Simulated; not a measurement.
# Gd2Ag4Si4, PBE +U: a self-consistent calculation at fixed positions

Program: an electronic-structure code (development build), plane waves with its own PAW datasets. The cell is a known structure type with other elements put in, at an estimated volume. It was generated, and needn't be a real material.

## Input

Lengths are in Å, energies in eV and positions fractional. Keys for the starting density, mixing and convergence are left out.

```yaml
crystal:
  lattice:
    - [4.16625835, 4.16625835, 0.0]
    - [-4.16625835, 4.16625835, 0.0]
    - [2.08312868, 2.08312868, -5.47953504]
  atoms:
    - { symbol: Gd, position: [0.0, 0.0, 0.0] }
    - { symbol: Gd, position: [0.5, 0.5, 0.0] }
    - { symbol: Ag, position: [0.0, 0.75, 0.5] }
    - { symbol: Ag, position: [0.5, 0.25, 0.5] }
    - { symbol: Ag, position: [0.0, 0.25, 0.5] }
    - { symbol: Ag, position: [0.5, 0.75, 0.5] }
    - { symbol: Si, position: [0.375, 0.0, 0.25] }
    - { symbol: Si, position: [0.875, 0.5, 0.25] }
    - { symbol: Si, position: [0.125, 0.5, 0.75] }
    - { symbol: Si, position: [0.625, 0.0, 0.75] }
kpoints:
  mp_grid: { grid: [4, 3, 4], shift: [0.0, 0.0, 0.0] }
magnetization:
  spin_polarized: true
scf:
  occupations: { method: cold, width: 0.0184 }
hamiltonian:
  pseudopotentials: { kind: paw }
  xc: pbe
  hubbard:
    projectors: all-electron-ortho-atomic
    sites: [{ species: Gd, l: f, u: 8.11, j: 0.66 }]
basis:
  ecutwfc: 420
```

## Result

- Free energy: -51572.3387 eV per cell, -5157.2339 eV per atom (its zero depends on the PAW datasets)
- Energy extrapolated to zero smearing: -51572.3385 eV per cell
- Valence electrons: 128
- k-points at the start of the run: 14
- Spin: collinear
- Total spin moment of the cell: about 14.4 μB

Electrons near each atom are the smooth valence density's integral over a sphere (radii in Å: Gd 1.40, Ag 1.40, Si 1.40). The spheres may overlap, only waves up to 11 Å⁻¹ are summed, and the values aren't ionic charges. The spin moments are the program's own, from other spheres that don't overlap.

| Atom | Electrons | Spin moment, μB |
|---|---|---|
| Gd 1 | 15.60 | 7.15 |
| Gd 2 | 15.60 | 7.15 |
| Ag 3 | 18.38 | -0.01 |
| Ag 4 | 18.38 | -0.01 |
| Ag 5 | 18.38 | -0.01 |
| Ag 6 | 18.38 | -0.01 |
| Si 7 | 3.45 | -0.01 |
| Si 8 | 3.45 | -0.01 |
| Si 9 | 3.45 | -0.01 |
| Si 10 | 3.45 | -0.01 |

Long-wave Fourier components of the smooth valence density, as its integral over the cell times exp(-iG·r), in electrons:

| h k l | d, Å | Re | Im |
|---|---|---|---|
| 0 0 1 | 5.479 | -36.8 | 0.00 |
| 1 1 0 | 3.894 | 19.7 | 0.00 |
| 1 1 1 | 3.894 | 19.7 | 0.00 |
| 1 -1 0 | 3.894 | 19.7 | 0.00 |
| 1 -1 1 | 3.894 | 19.7 | 0.00 |
| 0 2 0 | 2.946 | -25.6 | 0.00 |
| 2 0 1 | 2.946 | -25.6 | 0.00 |
| 1 1 2 | 2.747 | 21.3 | 0.00 |
| 1 1 -1 | 2.747 | 21.3 | 0.00 |
| 1 -1 2 | 2.747 | 21.3 | 0.00 |
| 1 -1 -1 | 2.747 | 21.3 | 0.00 |
| 0 0 2 | 2.740 | 62.6 | 0.00 |
| 0 2 1 | 2.595 | 62.6 | 0.00 |
| 0 2 -1 | 2.595 | 62.6 | 0.00 |

This state isn't known to be the ground state.
